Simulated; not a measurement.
# Cu4CdYb, PBE: a self-consistent calculation at fixed positions

Program: an electronic-structure code (development build), plane waves with its own PAW datasets. The cell is strained, with displaced atoms. It was generated, and needn't be a real material.

## Input

Lengths are in Å, energies in eV and positions fractional. Keys for the starting density, mixing and convergence are left out.

```yaml
crystal:
  lattice:
    - [-0.001481, 3.624416, 3.66631]
    - [3.570518, 0.029347, 3.635481]
    - [3.55682, 3.579889, 0.043045]
  atoms:
    - { symbol: Cu, position: [0.353774, 0.369818, 0.395042] }
    - { symbol: Cu, position: [0.85282, 0.341868, 0.367764] }
    - { symbol: Cu, position: [0.400207, 0.417698, 0.812952] }
    - { symbol: Cu, position: [0.436562, 0.898235, 0.34412] }
    - { symbol: Cd, position: [0.995675, 0.981799, 0.033926] }
    - { symbol: Yb, position: [0.75233, 0.700666, 0.788156] }
kpoints:
  mp_grid: { grid: [4, 4, 5], shift: [0.5, 0.0, 0.5] }
magnetization:
  spin_polarized: false
scf:
  occupations: { method: fermi_dirac }
  lower_state_search: "off"
hamiltonian:
  pseudopotentials: { kind: paw }
  xc: pbe
basis:
  ecutwfc: 420
```

## Result

- Free energy: -48550.6200 eV per cell, -8091.7700 eV per atom (its zero depends on the PAW datasets)
- Energy extrapolated to zero smearing: -48550.5418 eV per cell
- Valence electrons: 120
- k-points at the start of the run: 40
- Spin: not polarised

Electrons near each atom are the smooth valence density's integral over a sphere (radii in Å: Cu 1.40, Cd 1.40, Yb 1.40). The spheres may overlap, only waves up to 11 Å⁻¹ are summed, and the values aren't ionic charges.

| Atom | Electrons |
|---|---|
| Cu 1 | 18.67 |
| Cu 2 | 18.71 |
| Cu 3 | 18.71 |
| Cu 4 | 18.70 |
| Cd 5 | 18.88 |
| Yb 6 | 22.15 |

Long-wave Fourier components of the smooth valence density, as its integral over the cell times exp(-iG·r), in electrons:

| h k l | d, Å | Re | Im |
|---|---|---|---|
| 1 0 0 | 4.178 | -12.2 | 3.77 |
| 1 1 1 | 4.176 | -4.28 | 1.58 |
| 0 1 0 | 4.132 | -11.2 | -3.88 |
| 0 0 1 | 4.111 | -6.63 | -5.34 |
| 1 1 0 | 3.629 | -1.18 | -1.69 |
| 1 0 1 | 3.587 | 6.64 | 2.17 |
| 0 1 1 | 3.564 | -2.93 | -3.18 |
| 2 1 1 | 2.578 | 25.2 | -20.6 |
| 1 2 1 | 2.547 | 24.2 | 14.6 |
| 1 0 -1 | 2.538 | 25.2 | 7.90 |
| 1 -1 0 | 2.534 | 25.9 | 1.19 |
| 0 1 -1 | 2.525 | 26.8 | 28.2 |
| 1 1 2 | 2.523 | 25.1 | -5.70 |
| 2 2 1 | 2.196 | 13.5 | 30.4 |

This state isn't known to be the ground state.
